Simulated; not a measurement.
# Gd2V2O8, a composed functional: a self-consistent calculation at fixed positions

Program: an electronic-structure code (development build), plane waves with its own PAW datasets. The cell matches entry 4341676 of the Crystallography Open Database, at 0.977 times its volume per atom.

## Input

Lengths are in Å, energies in eV and positions fractional. Keys for the starting density, mixing and convergence are left out.

```yaml
crystal:
  lattice:
    - [-3.58338862, 3.58338862, 3.16199442]
    - [3.58338862, -3.58338862, 3.16199442]
    - [3.58338862, 3.58338862, -3.16199442]
  atoms:
    - { symbol: Gd, position: [0.0, 0.0, 0.0] }
    - { symbol: Gd, position: [0.75, 0.25, 0.5] }
    - { symbol: V, position: [0.5, 0.5, 0.0] }
    - { symbol: V, position: [0.25, 0.75, 0.5] }
    - { symbol: O, position: [0.5057, 0.3521, 0.1536] }
    - { symbol: O, position: [0.1021, 0.4485, 0.3464] }
    - { symbol: O, position: [0.1985, 0.3521, 0.8464] }
    - { symbol: O, position: [0.1021, 0.7557, 0.6536] }
    - { symbol: O, position: [0.2443, 0.8979, 0.3464] }
    - { symbol: O, position: [0.6479, 0.4943, 0.8464] }
    - { symbol: O, position: [0.5515, 0.8979, 0.6536] }
    - { symbol: O, position: [0.6479, 0.8015, 0.1536] }
kpoints:
  mp_grid: { grid: [4, 4, 4], shift: [0.0, 0.0, 0.0] }
magnetization:
  spin_polarized: false
scf:
  occupations: { method: gaussian, width: 0.0387 }
hamiltonian:
  pseudopotentials: { kind: paw }
  xc: { exchange: r2scan, correlation: pbe }
basis:
  ecutwfc: 500
```

## Result

- Free energy: -29053.8674 eV per cell, -2421.1556 eV per atom (its zero depends on the PAW datasets)
- Energy extrapolated to zero smearing: -29053.8534 eV per cell
- Valence electrons: 110
- k-points at the start of the run: 36 (the crystal's symmetry wasn't imposed)
- Spin: not polarised

Electrons near each atom are the smooth valence density's integral over a sphere (radii in Å: Gd 1.40, V 1.40, O 0.95). The spheres may overlap, only waves up to 11 Å⁻¹ are summed, and the values aren't ionic charges.

| Atom | Electrons |
|---|---|
| Gd 1 | 15.52 |
| Gd 2 | 15.52 |
| V 3 | 20.14 |
| V 4 | 20.14 |
| O 5 | 6.20 |
| O 6 | 6.20 |
| O 7 | 6.19 |
| O 8 | 6.19 |
| O 9 | 6.20 |
| O 10 | 6.19 |
| O 11 | 6.19 |
| O 12 | 6.20 |

Long-wave Fourier components of the smooth valence density, as its integral over the cell times exp(-iG·r), in electrons:

| h k l | d, Å | Re | Im |
|---|---|---|---|
| 0 0 1 | 5.068 | 0.00 | -0.03 |
| 0 1 0 | 4.742 | -3.16 | 3.16 |
| 0 1 -1 | 4.742 | -3.16 | -3.16 |
| 1 0 0 | 4.742 | -3.17 | -3.17 |
| 1 0 -1 | 4.742 | -3.17 | 3.17 |
| 1 -1 1 | 3.583 | 55.0 | 0.00 |
| 1 -1 -1 | 3.583 | 55.0 | 0.00 |
| 0 1 1 | 2.859 | -5.65 | -5.65 |
| 0 1 -2 | 2.859 | -5.65 | 5.65 |
| 1 0 1 | 2.859 | -5.64 | 5.64 |
| 1 0 -2 | 2.859 | -5.64 | -5.64 |
| 1 -2 0 | 2.859 | -5.65 | 5.65 |
| 1 -2 1 | 2.859 | -5.65 | -5.65 |
| 2 -1 0 | 2.859 | -5.65 | 5.65 |

This state isn't known to be the ground state.
